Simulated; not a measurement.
# CaPdF6, PBE +U with spin-orbit coupling: a self-consistent calculation at fixed positions

Program: an electronic-structure code (development build), plane waves with its own PAW datasets. The cell is a known structure type with other elements put in, at an estimated volume. It was generated, and needn't be a real material. It carries a charge of +1 e.

## Input

Lengths are in Å, energies in eV and positions fractional. Keys for the starting density, mixing and convergence are left out.

```yaml
crystal:
  lattice:
    - [3.609961, 2.084213, 2.348526]
    - [-3.609961, 2.084213, 2.348526]
    - [0.0, -4.168427, 2.348526]
  atoms:
    - { symbol: Ca, position: [0.5, 0.5001, 0.5] }
    - { symbol: Pd, position: [0.0, 0.0, 0.0], spin: 1, spin_axis: [0.0, -0.87124, 0.49086] }
    - { symbol: F, position: [0.2787, 0.2787, 0.9493] }
    - { symbol: F, position: [0.9493, 0.2787, 0.2787] }
    - { symbol: F, position: [0.2787, 0.9493, 0.2787] }
    - { symbol: F, position: [0.0507, 0.7213, 0.7213] }
    - { symbol: F, position: [0.7213, 0.7213, 0.0507] }
    - { symbol: F, position: [0.7213, 0.0507, 0.7213] }
kpoints:
  mp_grid: { grid: [4, 4, 4], shift: [0.0, 0.0, 0.0] }
magnetization:
  noncollinear: true
  spin_orbit: true
scf:
  occupations: { method: fermi_dirac }
hamiltonian:
  pseudopotentials: { kind: paw_fr }
  xc: pbe
  hubbard:
    projectors: all-electron-ortho-atomic
    sites: [{ species: Pd, l: d, u_eff: 1.46 }]
total_charge: 1
basis:
  ecutwfc: 420
```

## Result

- Free energy: -13645.1500 eV per cell, -1705.6438 eV per atom (its zero depends on the PAW datasets)
- Energy extrapolated to zero smearing: -13645.0865 eV per cell
- Valence electrons: 69
- k-points at the start of the run: 64
- Spin: spinor wavefunctions
- Total spin moment of the cell: about (0.0, 0.0, 0.8) μB

Electrons near each atom are the smooth valence density's integral over a sphere (radii in Å: Ca 1.40, Pd 1.40, F 0.96). The spheres may overlap, only waves up to 11 Å⁻¹ are summed, and the values aren't ionic charges. The spin moments are the program's own, under a smooth weight round each atom that overlaps its neighbours', so an atom can show some of a neighbour's spin and they needn't add up to the total.

| Atom | Electrons | Spin moment (x, y, z), μB |
|---|---|---|
| Ca 1 | 8.09 | 0.00, 0.00, 0.00 |
| Pd 2 | 19.11 | 0.00, 0.00, 0.31 |
| F 3 | 6.69 | 0.00, 0.01, 0.10 |
| F 4 | 6.69 | -0.01, -0.01, 0.10 |
| F 5 | 6.69 | 0.01, -0.01, 0.10 |
| F 6 | 6.69 | -0.01, -0.01, 0.10 |
| F 7 | 6.69 | 0.00, 0.01, 0.10 |
| F 8 | 6.69 | 0.01, -0.01, 0.10 |

Eigenvalues of the Hubbard occupation matrices (spin and orbital together):

- Pd 2 4d: 0.51 0.52 0.52 0.52 0.72 0.92 0.96 0.97 0.97 0.98

Long-wave Fourier components of the smooth valence density, as the integral over the cell of the density times exp(-iG·r), in electrons:

| h k l | d, Å | Re | Im |
|---|---|---|---|
| 0 0 1 | 4.677 | 14.6 | 0.00 |
| 0 1 0 | 4.677 | 14.6 | 0.00 |
| 1 0 0 | 4.677 | 14.6 | 0.00 |
| 0 1 -1 | 3.610 | 19.4 | 0.00 |
| 1 0 -1 | 3.610 | 19.4 | 0.00 |
| 1 -1 0 | 3.610 | 19.4 | 0.00 |
| 1 1 0 | 3.069 | 9.77 | 0.00 |
| 0 1 1 | 3.069 | 9.77 | 0.00 |
| 1 0 1 | 3.069 | 9.77 | 0.00 |
| 1 1 -1 | 2.858 | 17.2 | 0.00 |
| 1 -1 1 | 2.858 | 17.2 | 0.00 |
| 1 -1 -1 | 2.858 | 17.2 | 0.00 |
| 1 1 1 | 2.349 | -23.1 | 0.00 |
| 0 0 2 | 2.338 | 3.47 | 0.00 |

This state isn't known to be the ground state.
